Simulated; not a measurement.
# PdSbMn, LDA: a self-consistent calculation at fixed positions

Program: an electronic-structure code (development build), plane waves with its own PAW datasets. The cell matches entry 1539298 of the Crystallography Open Database, at 1.002 times its volume per atom.

## Input

Lengths are in Å, energies in eV and positions fractional. Keys for the starting density, mixing and convergence are left out.

```yaml
crystal:
  lattice:
    - [0.0, 3.117531, 3.117531]
    - [3.117531, 0.0, 3.117531]
    - [3.117531, 3.117531, 0.0]
  atoms:
    - { symbol: Pd, position: [0.5, 0.5, 0.5] }
    - { symbol: Sb, position: [0.0, 0.0, 0.0] }
    - { symbol: Mn, position: [0.25, 0.25, 0.25] }
kpoints:
  mp_grid: { grid: [5, 5, 5], shift: [0.0, 0.0, 0.0] }
magnetization:
  spin_polarized: false
scf:
  occupations: { method: fermi_dirac }
  lower_state_search: "off"
hamiltonian:
  pseudopotentials: { kind: paw }
  xc: lda
basis:
  ecutwfc: 420
```

## Result

- Free energy: -17020.6018 eV per cell, -5673.5339 eV per atom (its zero depends on the PAW datasets)
- Energy extrapolated to zero smearing: -17020.5069 eV per cell
- Valence electrons: 48
- k-points at the start of the run: 10
- Spin: not polarised

Electrons near each atom are the smooth valence density's integral over a sphere (radii in Å: Pd 1.40, Sb 1.40, Mn 1.40). The spheres may overlap, only waves up to 11 Å⁻¹ are summed, and the values aren't ionic charges.

| Atom | Electrons |
|---|---|
| Pd 1 | 17.16 |
| Sb 2 | 13.11 |
| Mn 3 | 14.48 |

Long-wave Fourier components of the smooth valence density, as its integral over the cell times exp(-iG·r), in electrons:

| h k l | d, Å | Re | Im |
|---|---|---|---|
| 0 1 0 | 3.600 | -3.03 | -11.5 |
| 1 0 0 | 3.600 | -3.03 | -11.5 |
| 1 1 1 | 3.600 | -3.03 | 11.5 |
| 0 0 1 | 3.600 | -3.03 | -11.5 |
| 0 1 1 | 3.118 | 10.4 | 0.00 |
| 1 0 1 | 3.118 | 10.4 | 0.00 |
| 1 1 0 | 3.118 | 10.4 | 0.00 |
| 1 2 1 | 2.204 | 23.2 | 0.00 |
| 2 1 1 | 2.204 | 23.2 | 0.00 |
| 0 1 -1 | 2.204 | 23.2 | 0.00 |
| 1 0 -1 | 2.204 | 23.2 | 0.00 |
| 1 1 2 | 2.204 | 23.2 | 0.00 |
| 1 -1 0 | 2.204 | 23.2 | 0.00 |
| 0 1 2 | 1.880 | -1.30 | 6.94 |

This state isn't known to be the ground state.
